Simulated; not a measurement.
# F6AgNi, r2SCAN +U: a self-consistent calculation at fixed positions

Program: an electronic-structure code (development build), plane waves with its own PAW datasets. The cell is a known structure type with other elements put in, then strained and with its atoms displaced. It was generated, and needn't be a real material.

## Input

Lengths are in Å, energies in eV and positions fractional. Keys for the starting density, mixing and convergence are left out.

```yaml
crystal:
  lattice:
    - [5.108354, 0.078247, 0.01229]
    - [-2.486413, 4.317078, -0.010015]
    - [-0.033722, -2.908295, 4.895575]
  atoms:
    - { symbol: F, position: [0.194526, 0.874072, 0.766039] }
    - { symbol: F, position: [0.809075, 0.036804, 0.715577] }
    - { symbol: F, position: [0.643509, 0.537205, 0.778836] }
    - { symbol: F, position: [0.761816, 0.094587, 0.243801] }
    - { symbol: F, position: [0.157443, 0.895872, 0.247825] }
    - { symbol: F, position: [0.378993, 0.437039, 0.230489] }
    - { symbol: Ag, position: [0.024887, 0.037875, 0.016533] }
    - { symbol: Ni, position: [0.515267, 0.000509, 0.488848] }
kpoints:
  mp_grid: { grid: [4, 5, 4], shift: [0.0, 0.0, 0.0] }
magnetization:
  spin_polarized: false
scf:
  occupations: { method: fermi_dirac, width: 0.0549 }
  lower_state_search: "off"
hamiltonian:
  pseudopotentials: { kind: paw }
  xc: r2scan
  hubbard:
    projectors: all-electron-ortho-atomic
    sites: [{ species: Ni, l: d, u: 2.62, j: 0.55 }]
basis:
  ecutwfc: 500
```

## Result

- Free energy: -18297.9206 eV per cell, -2287.2401 eV per atom (its zero depends on the PAW datasets)
- Energy extrapolated to zero smearing: -18297.8985 eV per cell
- Valence electrons: 79
- k-points at the start of the run: 42
- Spin: not polarised

Electrons near each atom are the smooth valence density's integral over a sphere (radii in Å: F 0.96, Ag 1.40, Ni 1.38). The spheres may overlap, only waves up to 11 Å⁻¹ are summed, and the values aren't ionic charges.

| Atom | Electrons |
|---|---|
| F 1 | 6.76 |
| F 2 | 6.72 |
| F 3 | 6.65 |
| F 4 | 6.74 |
| F 5 | 6.71 |
| F 6 | 6.79 |
| Ag 7 | 19.40 |
| Ni 8 | 17.37 |

Eigenvalues of the Hubbard occupation matrices (for one spin):

- Ni 8 3d: 0.46 0.67 0.99 1.00 1.00

Long-wave Fourier components of the smooth valence density, as its integral over the cell times exp(-iG·r), in electrons:

| h k l | d, Å | Re | Im |
|---|---|---|---|
| 0 0 1 | 4.893 | 1.51 | -2.91 |
| 1 0 0 | 4.276 | -0.43 | 0.75 |
| 0 1 -1 | 4.177 | 3.68 | -0.09 |
| 1 -1 0 | 4.162 | 5.06 | 0.66 |
| 1 0 -1 | 3.809 | 34.7 | -5.50 |
| 1 -1 1 | 3.748 | 33.9 | -1.97 |
| 0 1 0 | 3.742 | 36.5 | -1.09 |
| 1 0 1 | 2.840 | 16.4 | -3.60 |
| 0 1 -2 | 2.809 | 19.5 | -1.74 |
| 1 -1 -1 | 2.797 | 21.1 | -2.43 |
| 1 1 -1 | 2.558 | 14.1 | -5.98 |
| 2 -1 0 | 2.553 | 2.87 | -4.37 |
| 1 -2 1 | 2.491 | 14.1 | 4.35 |
| 1 0 -2 | 2.450 | -2.22 | 3.37 |

This state isn't known to be the ground state.
